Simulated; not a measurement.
# As2Ag6Se6, PBE: a self-consistent calculation at fixed positions

Program: an electronic-structure code (development build), plane waves with its own PAW datasets. The cell is strained, with displaced atoms. It was generated, and needn't be a real material.

## Input

Lengths are in Å, energies in eV and positions fractional. Keys for the starting density, mixing and convergence are left out.

```yaml
crystal:
  lattice:
    - [5.685822, 3.291381, 2.941043]
    - [-5.683319, 3.287609, 2.940412]
    - [-0.002014, -6.580583, 2.942508]
  atoms:
    - { symbol: As, position: [0.983723, 0.991621, 0.990139] }
    - { symbol: As, position: [0.512196, 0.50626, 0.509029] }
    - { symbol: Ag, position: [0.47774, 0.290458, 0.930094] }
    - { symbol: Ag, position: [0.916049, 0.487504, 0.286022] }
    - { symbol: Ag, position: [0.294537, 0.930885, 0.499161] }
    - { symbol: Ag, position: [0.402786, 0.77555, 0.966652] }
    - { symbol: Ag, position: [0.785459, 0.966394, 0.408069] }
    - { symbol: Ag, position: [0.005616, 0.430885, 0.790659] }
    - { symbol: Se, position: [0.600478, 0.243178, 0.278681] }
    - { symbol: Se, position: [0.288768, 0.583767, 0.283824] }
    - { symbol: Se, position: [0.246771, 0.283488, 0.582425] }
    - { symbol: Se, position: [0.777913, 0.744831, 0.093564] }
    - { symbol: Se, position: [0.751272, 0.077071, 0.784545] }
    - { symbol: Se, position: [0.118008, 0.786879, 0.748301] }
kpoints:
  mp_grid: { grid: [3, 3, 3], shift: [0.5, 0.0, 0.5] }
magnetization:
  spin_polarized: false
scf:
  occupations: { method: fermi_dirac }
  lower_state_search: "off"
hamiltonian:
  pseudopotentials: { kind: paw }
  xc: pbe
basis:
  ecutwfc: 420
```

## Result

- Free energy: -88070.2545 eV per cell, -6290.7325 eV per atom (its zero depends on the PAW datasets)
- Energy extrapolated to zero smearing: -88070.2530 eV per cell
- Valence electrons: 240
- k-points at the start of the run: 14
- Spin: not polarised

Electrons near each atom are the smooth valence density's integral over a sphere (radii in Å: As 1.40, Ag 1.40, Se 1.40). The spheres may overlap, only waves up to 11 Å⁻¹ are summed, and the values aren't ionic charges.

| Atom | Electrons |
|---|---|
| As 1 | 14.06 |
| As 2 | 14.04 |
| Ag 3 | 17.97 |
| Ag 4 | 18.03 |
| Ag 5 | 18.03 |
| Ag 6 | 18.11 |
| Ag 7 | 18.01 |
| Ag 8 | 17.95 |
| Se 9 | 15.05 |
| Se 10 | 15.16 |
| Se 11 | 15.04 |
| Se 12 | 15.12 |
| Se 13 | 15.10 |
| Se 14 | 15.18 |

Long-wave Fourier components of the smooth valence density, as its integral over the cell times exp(-iG·r), in electrons:

| h k l | d, Å | Re | Im |
|---|---|---|---|
| 0 0 1 | 6.580 | -1.96 | 2.23 |
| 1 0 0 | 6.574 | -1.62 | -2.64 |
| 0 1 0 | 6.571 | -1.18 | 4.28 |
| 1 0 -1 | 5.697 | -21.1 | 3.48 |
| 0 1 -1 | 5.693 | -7.99 | -3.56 |
| 1 -1 0 | 5.685 | -11.6 | 2.60 |
| 1 1 -1 | 4.306 | 0.27 | 0.53 |
| 1 -1 -1 | 4.302 | 2.38 | 2.10 |
| 1 -1 1 | 4.301 | -2.85 | -3.85 |
| 1 1 0 | 4.027 | 14.9 | 29.8 |
| 0 1 1 | 4.027 | 12.8 | 27.3 |
| 1 0 1 | 4.027 | 26.9 | 28.5 |
| 1 0 -2 | 3.436 | -28.2 | -15.9 |
| 0 1 -2 | 3.435 | 25.7 | 11.8 |

This state isn't known to be the ground state.
